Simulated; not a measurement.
# LuBi2O4Br5Mn4Sb4S8, r2SCAN: a self-consistent calculation at fixed positions

Program: an electronic-structure code (development build), plane waves with its own PAW datasets. The cell is a stack of two films. It was generated, and needn't be a real material.

## Input

Lengths are in Å, energies in eV and positions fractional. Keys for the starting density, mixing and convergence are left out.

```yaml
crystal:
  lattice:
    - [3.812687, 0.035473, -0.068037]
    - [-0.089844, -9.667619, -0.039056]
    - [-0.303563, 0.068803, 17.276125]
  atoms:
    - { symbol: Lu, position: [0.552474, 0.500322, 0.118424] }
    - { symbol: Bi, position: [0.077106, 0.185453, 0.162987] }
    - { symbol: Bi, position: [0.046872, 0.809528, 0.073263] }
    - { symbol: O, position: [0.070844, 0.379557, 0.085125] }
    - { symbol: O, position: [0.548497, 0.309063, 0.195427] }
    - { symbol: O, position: [0.075329, 0.621364, 0.149552] }
    - { symbol: O, position: [0.594078, 0.711585, 0.045168] }
    - { symbol: Br, position: [0.566604, 0.069663, 0.011325] }
    - { symbol: Mn, position: [0.475013, 0.720587, 0.576698] }
    - { symbol: Mn, position: [0.018967, 0.742859, 0.936815] }
    - { symbol: Sb, position: [0.973682, 0.033738, 0.425175] }
    - { symbol: Sb, position: [0.489411, 0.039899, 0.789128] }
    - { symbol: Sb, position: [0.47642, 0.404221, 0.358187] }
    - { symbol: Sb, position: [0.981823, 0.423754, 0.721875] }
    - { symbol: S, position: [0.515028, 0.979674, 0.518838] }
    - { symbol: S, position: [0.980608, 0.986929, 0.881758] }
    - { symbol: S, position: [0.982352, 0.458421, 0.269444] }
    - { symbol: S, position: [0.489178, 0.469114, 0.624795] }
    - { symbol: Br, position: [0.983647, 0.645209, 0.479577] }
    - { symbol: Br, position: [0.484189, 0.660672, 0.835951] }
    - { symbol: Br, position: [0.488018, 0.786216, 0.309453] }
    - { symbol: Br, position: [0.968937, 0.804287, 0.670023] }
    - { symbol: S, position: [0.984834, 0.277895, 0.473325] }
    - { symbol: S, position: [0.482562, 0.286304, 0.839528] }
    - { symbol: S, position: [0.495268, 0.167626, 0.316263] }
    - { symbol: S, position: [0.982807, 0.18255, 0.676817] }
    - { symbol: Mn, position: [0.479178, 0.220119, 0.570982] }
    - { symbol: Mn, position: [0.950779, 0.240624, 0.941594] }
kpoints:
  mp_grid: { grid: [5, 2, 1], shift: [0.5, 0.0, 0.5] }
magnetization:
  spin_polarized: false
scf:
  occupations: { method: methfessel_paxton, width: 0.0222 }
  lower_state_search: "off"
hamiltonian:
  pseudopotentials: { kind: paw }
  xc: r2scan
basis:
  ecutwfc: 500
```

## Result

- Free energy: -104661.0305 eV per cell, -3737.8939 eV per atom (its zero depends on the PAW datasets)
- Energy extrapolated to zero smearing: -104661.0302 eV per cell
- Valence electrons: 282
- k-points at the start of the run: 6
- Spin: not polarised

Electrons near each atom are the smooth valence density's integral over a sphere (radii in Å: Lu 1.40, Bi 1.40, O 0.95, Br 1.40, Mn 1.40, Sb 1.40, S 1.32). The spheres may overlap, only waves up to 11 Å⁻¹ are summed, and the values aren't ionic charges.

| Atom | Electrons |
|---|---|
| Lu 1 | 22.86 |
| Bi 2 | 12.58 |
| Bi 3 | 13.00 |
| O 4 | 5.62 |
| O 5 | 5.65 |
| O 6 | 5.63 |
| O 7 | 5.70 |
| Br 8 | 6.15 |
| Mn 9 | 14.03 |
| Mn 10 | 14.13 |
| Sb 11 | 12.90 |
| Sb 12 | 12.95 |
| Sb 13 | 13.04 |
| Sb 14 | 12.96 |
| S 15 | 5.34 |
| S 16 | 5.37 |
| S 17 | 5.33 |
| S 18 | 5.31 |
| Br 19 | 6.05 |
| Br 20 | 6.06 |
| Br 21 | 5.94 |
| Br 22 | 6.09 |
| S 23 | 5.30 |
| S 24 | 5.28 |
| S 25 | 5.30 |
| S 26 | 5.31 |
| Mn 27 | 14.07 |
| Mn 28 | 13.94 |

Long-wave Fourier components of the smooth valence density, as its integral over the cell times exp(-iG·r), in electrons:

| h k l | d, Å | Re | Im |
|---|---|---|---|
| 0 0 1 | 17.267 | 18.5 | -5.07 |
| 0 1 0 | 9.666 | -16.7 | -22.1 |
| 0 0 2 | 8.634 | 20.5 | -28.8 |
| 0 1 -1 | 8.465 | -3.39 | -10.6 |
| 0 1 1 | 8.404 | -16.9 | 35.2 |
| 0 1 -2 | 6.467 | 8.59 | -12.6 |
| 0 1 2 | 6.412 | 23.4 | 57.7 |
| 0 0 3 | 5.756 | -13.3 | -15.2 |
| 0 1 -3 | 4.964 | -1.96 | -1.75 |
| 0 1 3 | 4.927 | -2.71 | 19.0 |
| 0 2 0 | 4.833 | -26.1 | -6.93 |
| 0 2 -1 | 4.665 | -13.6 | 12.5 |
| 0 2 1 | 4.644 | -2.08 | -12.3 |
| 0 0 4 | 4.317 | -35.0 | -8.37 |

This state isn't known to be the ground state.
